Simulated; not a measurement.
# Sc2S2, a composed functional: a self-consistent calculation at fixed positions

Program: an electronic-structure code (development build), plane waves with its own PAW datasets. The cell is strained, with displaced atoms. It was generated, and needn't be a real material.

## Input

Lengths are in Å, energies in eV and positions fractional. Keys for the starting density, mixing and convergence are left out.

```yaml
crystal:
  lattice:
    - [-2.414446, 5.003755, 2.720928]
    - [2.607059, 0.111302, 2.690937]
    - [2.684603, 2.620077, 0.033759]
  atoms:
    - { symbol: Sc, position: [0.252001, 0.802404, 0.57781] }
    - { symbol: Sc, position: [0.7058, 0.157492, 0.645714] }
    - { symbol: S, position: [0.004558, 0.993734, 0.983774] }
    - { symbol: S, position: [0.444957, 0.445361, 0.007024] }
kpoints:
  mp_grid: { grid: [2, 4, 4], shift: [0, 0, 0] }
magnetization:
  spin_polarized: false
scf:
  occupations: { method: fermi_dirac, width: 0.1467 }
hamiltonian:
  pseudopotentials: { kind: paw }
  xc:
    exchange: pbe
    correlation: pbe
    exx: { coeff: 0.245, omega: 0.207 }
basis:
  ecutwfc: 420
```

## Result

The hybrid ran on the mesh above. Its free energy and density were then corrected to a 3×6×6 mesh, by adding the change that a PBE run showed between the two meshes.

- Free energy: -6082.1180 eV per cell, -1520.5295 eV per atom (its zero depends on the PAW datasets)
- Valence electrons: 34
- k-points at the start of the run: 20
- Spin: not polarised

Electrons near each atom are the smooth valence density's integral over a sphere (radii in Å: Sc 1.40, S 1.32). The spheres may overlap, only waves up to 11 Å⁻¹ are summed, and the values aren't ionic charges.

| Atom | Electrons |
|---|---|
| Sc 1 | 10.29 |
| Sc 2 | 9.65 |
| S 3 | 5.62 |
| S 4 | 5.86 |

Long-wave Fourier components of the smooth valence density, as its integral over the cell times exp(-iG·r), in electrons:

| h k l | d, Å | Re | Im |
|---|---|---|---|
| 1 0 0 | 5.890 | -2.38 | -2.20 |
| 0 1 1 | 3.201 | -2.60 | 1.29 |
| 0 1 0 | 3.174 | 6.01 | -0.09 |
| 1 0 1 | 3.112 | -0.56 | -0.09 |
| 1 1 1 | 3.099 | -5.79 | 7.39 |
| 0 0 1 | 3.047 | -4.02 | 8.37 |
| 2 0 0 | 2.945 | -6.88 | -1.61 |
| 1 -1 0 | 2.922 | -6.63 | -0.26 |
| 1 1 0 | 2.681 | 12.9 | 3.77 |
| 1 -1 -1 | 2.593 | 12.3 | 6.94 |
| 2 0 1 | 2.529 | 13.0 | -3.31 |
| 2 1 1 | 2.438 | 5.89 | -2.93 |
| 1 0 -1 | 2.427 | 2.52 | 1.85 |
| 2 -1 0 | 2.279 | -1.52 | -0.83 |

This state isn't known to be the ground state.
